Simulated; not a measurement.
# CaF5Ti, PBE: a self-consistent calculation at fixed positions

Program: an electronic-structure code (development build), plane waves with its own PAW datasets. The cell is a crystal's, with a point defect. It was generated, and needn't be a real material.

## Input

Lengths are in Å, energies in eV and positions fractional. Keys for the starting density, mixing and convergence are left out.

```yaml
crystal:
  lattice:
    - [2.938994, 1.832534, 4.76878]
    - [-2.796868, 1.671152, 4.738802]
    - [-3.007692, -5.123991, -0.090027]
  atoms:
    - { symbol: Ca, position: [0.993103, 0.513928, 0.484272] }
    - { symbol: F, position: [0.424427, 0.746491, 0.222387] }
    - { symbol: F, position: [0.945127, 0.274332, 0.206868] }
    - { symbol: F, position: [0.52195, 0.306913, 0.790293] }
    - { symbol: F, position: [0.009611, 0.752433, 0.753169] }
    - { symbol: F, position: [0.031333, 0.755511, 0.29343] }
    - { symbol: Ti, position: [0.979916, 0.957011, 0.017574] }
kpoints:
  mp_grid: { grid: [5, 4, 4], shift: [0.5, 0.5, 0.5] }
magnetization:
  spin_polarized: false
scf:
  occupations: { method: fermi_dirac, width: 0.0617 }
  lower_state_search: "off"
hamiltonian:
  pseudopotentials: { kind: paw }
  xc: pbe
total_charge: -1
basis:
  ecutwfc: 420
```

## Result

- Free energy: -8361.8099 eV per cell, -1194.5443 eV per atom (its zero depends on the PAW datasets)
- Energy extrapolated to zero smearing: -8361.7603 eV per cell
- Valence electrons: 58
- k-points at the start of the run: 40
- Spin: not polarised

Electrons near each atom are the smooth valence density's integral over a sphere (radii in Å: Ca 1.40, F 0.96, Ti 1.40). The spheres may overlap, only waves up to 11 Å⁻¹ are summed, and the values aren't ionic charges.

| Atom | Electrons |
|---|---|
| Ca 1 | 8.97 |
| F 2 | 6.79 |
| F 3 | 6.74 |
| F 4 | 6.76 |
| F 5 | 6.76 |
| F 6 | 6.83 |
| Ti 7 | 12.07 |

Long-wave Fourier components of the smooth valence density, as its integral over the cell times exp(-iG·r), in electrons:

| h k l | d, Å | Re | Im |
|---|---|---|---|
| 1 0 -1 | 4.837 | 1.58 | 9.33 |
| 1 1 0 | 4.727 | 10.5 | 10.2 |
| 0 0 1 | 4.702 | 4.76 | -7.75 |
| 0 1 0 | 4.611 | -1.51 | 9.87 |
| 1 1 -1 | 4.164 | 32.9 | 2.61 |
| 0 1 1 | 4.097 | 20.2 | -3.33 |
| 1 0 0 | 3.999 | 21.9 | -0.11 |
| 1 0 -2 | 2.969 | 6.92 | 3.54 |
| 2 1 -1 | 2.944 | 7.65 | 3.38 |
| 1 2 0 | 2.874 | 3.07 | 3.90 |
| 1 -1 -1 | 2.865 | -2.69 | -4.50 |
| 1 1 1 | 2.860 | -1.54 | -1.95 |
| 0 1 -1 | 2.829 | 6.28 | -0.51 |
| 2 1 -2 | 2.550 | 3.51 | 1.22 |

This state isn't known to be the ground state.
